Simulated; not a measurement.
# SrGaHSi, PBE: a self-consistent calculation at fixed positions

Program: an electronic-structure code (development build), plane waves with its own PAW datasets. The cell matches entry 4124020 of the Crystallography Open Database, at 1.019 times its volume per atom.

## Input

Lengths are in Å, energies in eV and positions fractional. Keys for the starting density, mixing and convergence are left out.

```yaml
crystal:
  lattice:
    - [2.10748, 3.650262, 0.0]
    - [-2.10748, 3.650262, 0.0]
    - [0.0, 0.0, 5.034584]
  atoms:
    - { symbol: Sr, position: [0.0, 0.0, 0.0] }
    - { symbol: Ga, position: [0.6667, 0.6666, 0.5494] }
    - { symbol: H, position: [0.6667, 0.6666, 0.9031] }
    - { symbol: Si, position: [0.3333, 0.3334, 0.4444] }
kpoints:
  mp_grid: { grid: [5, 5, 4], shift: [0.0, 0.0, 0.0] }
magnetization:
  spin_polarized: false
scf:
  occupations: { method: fermi_dirac }
  lower_state_search: "off"
hamiltonian:
  pseudopotentials: { kind: paw }
  xc: pbe
basis:
  ecutwfc: 420
```

## Result

- Free energy: -7980.5486 eV per cell, -1995.1371 eV per atom (its zero depends on the PAW datasets)
- Energy extrapolated to zero smearing: -7980.5471 eV per cell
- Valence electrons: 28
- k-points at the start of the run: 33
- Spin: not polarised

Electrons near each atom are the smooth valence density's integral over a sphere (radii in Å: Sr 1.40, Ga 1.40, H 0.66, Si 1.40). The spheres may overlap, only waves up to 11 Å⁻¹ are summed, and the values aren't ionic charges.

| Atom | Electrons |
|---|---|
| Sr 1 | 8.03 |
| Ga 2 | 12.22 |
| H 3 | 0.67 |
| Si 4 | 3.30 |

Long-wave Fourier components of the smooth valence density, as its integral over the cell times exp(-iG·r), in electrons:

| h k l | d, Å | Re | Im |
|---|---|---|---|
| 0 0 1 | 5.035 | -5.17 | 3.01 |
| 0 1 0 | 3.650 | -0.68 | 7.81 |
| 1 1 0 | 3.650 | -0.67 | -7.82 |
| 1 0 0 | 3.650 | -0.67 | 7.82 |
| 0 1 1 | 2.955 | 5.94 | -7.46 |
| 0 1 -1 | 2.955 | 12.1 | -4.69 |
| 1 0 1 | 2.955 | 5.93 | -7.46 |
| 1 0 -1 | 2.955 | 12.1 | -4.69 |
| 1 1 1 | 2.955 | 12.1 | 4.69 |
| 1 1 -1 | 2.955 | 5.93 | 7.46 |
| 0 0 2 | 2.517 | 10.9 | -3.86 |
| 1 2 0 | 2.107 | 10.4 | 0.00 |
| 1 -1 0 | 2.107 | 10.4 | 0.00 |
| 2 1 0 | 2.107 | 10.4 | 0.00 |

This state isn't known to be the ground state.
